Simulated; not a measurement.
# Co2, PBE with spin-orbit coupling: a self-consistent calculation at fixed positions

Program: an electronic-structure code (development build), plane waves with its own PAW datasets. The cell is a known structure type with other elements put in, at an estimated volume. It was generated, and needn't be a real material.

## Input

Lengths are in Å, energies in eV and positions fractional. Keys for the starting density, mixing and convergence are left out.

```yaml
crystal:
  lattice:
    - [2.45649283, 0.01440723, -0.06653299]
    - [-0.01314004, 2.5010073, 0.00561908]
    - [0.00297825, 0.03441167, 3.33180348]
  atoms:
    - { symbol: Co, position: [0.973057808, 0.968299287, 0.009008742], spin: 2.62, spin_axis: [0.0, 0.0, 1.0] }
    - { symbol: Co, position: [0.488152082, 0.485635396, 0.486066413], spin: 2.62, spin_axis: [0.86603, 0.0, -0.5] }
kpoints:
  mp_grid: { grid: [7, 7, 5], shift: [0.5, 0.0, 0.5] }
magnetization:
  noncollinear: true
  spin_orbit: true
scf:
  occupations: { method: cold, width: 0.0784 }
hamiltonian:
  pseudopotentials: { kind: paw_fr }
  xc: pbe
basis:
  ecutwfc: 420
```

## Result

The moments were held by a constraint that the input above leaves out: spin_locking {"lock_directions": true}.

- Free energy: -10252.3226 eV per cell, -5126.1613 eV per atom (its zero depends on the PAW datasets)
- Energy extrapolated to zero smearing: -10252.3219 eV per cell
- Valence electrons: 34
- k-points at the start of the run: 245
- Spin: spinor wavefunctions, with every site's spin moment under 0.01 μB

Electrons near each atom are the smooth valence density's integral over a sphere (radii in Å: Co 1.39). The spheres may overlap, only waves up to 11 Å⁻¹ are summed, and the values aren't ionic charges.

| Atom | Electrons |
|---|---|
| Co 1 | 17.31 |
| Co 2 | 17.31 |

Long-wave Fourier components of the smooth valence density, as its integral over the cell times exp(-iG·r), in electrons:

| h k l | d, Å | Re | Im |
|---|---|---|---|
| 0 0 1 | 3.331 | 0.03 | -1.92 |
| 0 1 0 | 2.501 | -0.18 | 1.22 |
| 1 0 0 | 2.457 | -0.13 | 1.05 |
| 0 1 1 | 2.012 | 18.9 | 3.05 |
| 1 0 -1 | 2.002 | 18.8 | 2.01 |
| 0 1 -1 | 1.988 | 18.6 | 2.42 |
| 1 0 1 | 1.953 | 18.4 | 2.55 |
| 1 1 0 | 1.753 | 16.2 | 4.41 |
| 1 -1 0 | 1.752 | 16.8 | -0.38 |
| 0 0 2 | 1.665 | 15.8 | 0.49 |
| 1 -1 -1 | 1.568 | 0.04 | 0.96 |
| 1 1 -1 | 1.558 | -0.64 | 2.48 |
| 1 1 1 | 1.545 | -0.12 | 0.42 |
| 1 -1 1 | 1.533 | -0.01 | -1.14 |
